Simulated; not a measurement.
# NiSi3P4, r2SCAN: a self-consistent calculation at fixed positions

Program: an electronic-structure code (development build), plane waves with its own PAW datasets. The cell is strained, with displaced atoms. It was generated, and needn't be a real material.

## Input

Lengths are in Å, energies in eV and positions fractional. Keys for the starting density, mixing and convergence are left out.

```yaml
crystal:
  lattice:
    - [0.068287, 5.198311, 0.049738]
    - [5.102451, 0.068287, 0.113661]
    - [2.471373, 2.583415, -5.039306]
  atoms:
    - { symbol: Ni, position: [0.998709, 0.963446, 0.030036] }
    - { symbol: Si, position: [0.492627, 0.546998, 0.947636] }
    - { symbol: P, position: [0.692909, 0.162714, 0.177229] }
    - { symbol: P, position: [0.921564, 0.875237, 0.757992] }
    - { symbol: P, position: [0.130709, 0.66178, 0.206878] }
    - { symbol: P, position: [0.32658, 0.341396, 0.785206] }
    - { symbol: Si, position: [0.301992, 0.770842, 0.450659] }
    - { symbol: Si, position: [0.751829, 0.252646, 0.45629] }
kpoints:
  mp_grid: { grid: [4, 4, 4], shift: [0.5, 0.5, 0.5] }
magnetization:
  spin_polarized: false
scf:
  occupations: { method: methfessel_paxton, width: 0.0187 }
  lower_state_search: "off"
hamiltonian:
  pseudopotentials: { kind: paw }
  xc: r2scan
basis:
  ecutwfc: 500
```

## Result

- Free energy: -10798.2840 eV per cell, -1349.7855 eV per atom (its zero depends on the PAW datasets)
- Energy extrapolated to zero smearing: -10798.2840 eV per cell
- Valence electrons: 50
- k-points at the start of the run: 32
- Spin: not polarised

Electrons near each atom are the smooth valence density's integral over a sphere (radii in Å: Ni 1.38, Si 1.40, P 1.39). The spheres may overlap, only waves up to 11 Å⁻¹ are summed, and the values aren't ionic charges.

| Atom | Electrons |
|---|---|
| Ni 1 | 19.18 |
| Si 2 | 3.81 |
| P 3 | 5.32 |
| P 4 | 4.84 |
| P 5 | 5.85 |
| P 6 | 4.92 |
| Si 7 | 3.46 |
| Si 8 | 3.49 |

Long-wave Fourier components of the smooth valence density, as the integral over the cell of the density times exp(-iG·r), in electrons:

| h k l | d, Å | Re | Im |
|---|---|---|---|
| 0 0 1 | 5.117 | 16.9 | -3.31 |
| 1 0 0 | 4.668 | 15.4 | -0.55 |
| 0 1 0 | 4.645 | 14.1 | 3.81 |
| 1 0 1 | 4.599 | 15.7 | -3.19 |
| 0 1 1 | 4.484 | 14.0 | 0.28 |
| 1 1 1 | 3.687 | 13.6 | 0.31 |
| 1 -1 0 | 3.593 | 12.8 | -2.91 |
| 1 1 0 | 3.057 | 17.9 | 9.35 |
| 1 -1 1 | 2.966 | 14.8 | 2.17 |
| 1 1 2 | 2.929 | 16.4 | -7.51 |
| 1 -1 -1 | 2.915 | 15.2 | -7.41 |
| 0 1 -1 | 2.894 | 11.1 | 5.33 |
| 1 0 -1 | 2.876 | 11.6 | 2.68 |
| 1 0 2 | 2.828 | 11.3 | -5.24 |

This state isn't known to be the ground state. Spin polarisation was switched off, and a magnetic state may lie much lower.
